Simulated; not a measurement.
# Sn2Nb6, r2SCAN: a self-consistent calculation at fixed positions

Program: an electronic-structure code (development build), plane waves with its own PAW datasets. The cell matches entry 1538263 of the Crystallography Open Database, at 0.967 times its volume per atom.

## Input

Lengths are in Å, energies in eV and positions fractional. Keys for the starting density, mixing and convergence are left out.

```yaml
crystal:
  lattice:
    - [5.21399616, 0.0, 0.0]
    - [0.0, 5.21399616, 0.0]
    - [0.0, 0.0, 5.21399616]
  atoms:
    - { symbol: Sn, position: [0.0, 0.0, 0.0] }
    - { symbol: Sn, position: [0.5, 0.5, 0.5] }
    - { symbol: Nb, position: [0.25, 0.0, 0.5] }
    - { symbol: Nb, position: [0.5, 0.75, 0.0] }
    - { symbol: Nb, position: [0.75, 0.0, 0.5] }
    - { symbol: Nb, position: [0.5, 0.25, 0.0] }
    - { symbol: Nb, position: [0.0, 0.5, 0.75] }
    - { symbol: Nb, position: [0.0, 0.5, 0.25] }
kpoints:
  mp_grid: { grid: [4, 4, 4], shift: [0.5, 0.5, 0.5] }
magnetization:
  spin_polarized: false
scf:
  occupations: { method: fermi_dirac, width: 0.0931 }
  lower_state_search: "off"
hamiltonian:
  pseudopotentials: { kind: paw }
  xc: r2scan
basis:
  ecutwfc: 500
```

## Result

- Free energy: -39460.8115 eV per cell, -4932.6014 eV per atom (its zero depends on the PAW datasets)
- Energy extrapolated to zero smearing: -39460.6769 eV per cell
- Valence electrons: 106
- k-points at the start of the run: 4
- Spin: not polarised

Electrons near each atom are the smooth valence density's integral over a sphere (radii in Å: Sn 1.40, Nb 1.40). The spheres may overlap, only waves up to 11 Å⁻¹ are summed, and the values aren't ionic charges.

| Atom | Electrons |
|---|---|
| Sn 1 | 12.70 |
| Sn 2 | 12.70 |
| Nb 3 | 11.53 |
| Nb 4 | 11.53 |
| Nb 5 | 11.53 |
| Nb 6 | 11.53 |
| Nb 7 | 11.53 |
| Nb 8 | 11.53 |

Long-wave Fourier components of the smooth valence density, as its integral over the cell times exp(-iG·r), in electrons:

| h k l | d, Å | Re | Im |
|---|---|---|---|
| 0 1 1 | 3.687 | 2.48 | 0.00 |
| 0 1 -1 | 3.687 | 2.48 | 0.00 |
| 1 0 1 | 3.687 | 2.48 | 0.00 |
| 1 0 -1 | 3.687 | 2.48 | 0.00 |
| 1 1 0 | 3.687 | 2.48 | 0.00 |
| 1 -1 0 | 3.687 | 2.48 | 0.00 |
| 0 0 2 | 2.607 | 25.8 | 0.00 |
| 0 2 0 | 2.607 | 25.8 | 0.00 |
| 2 0 0 | 2.607 | 25.8 | 0.00 |
| 0 1 2 | 2.332 | 19.2 | 0.00 |
| 0 1 -2 | 2.332 | 19.2 | 0.00 |
| 0 2 1 | 2.332 | -19.2 | 0.00 |
| 0 2 -1 | 2.332 | -19.2 | 0.00 |
| 1 0 2 | 2.332 | -19.2 | 0.00 |

This state isn't known to be the ground state.
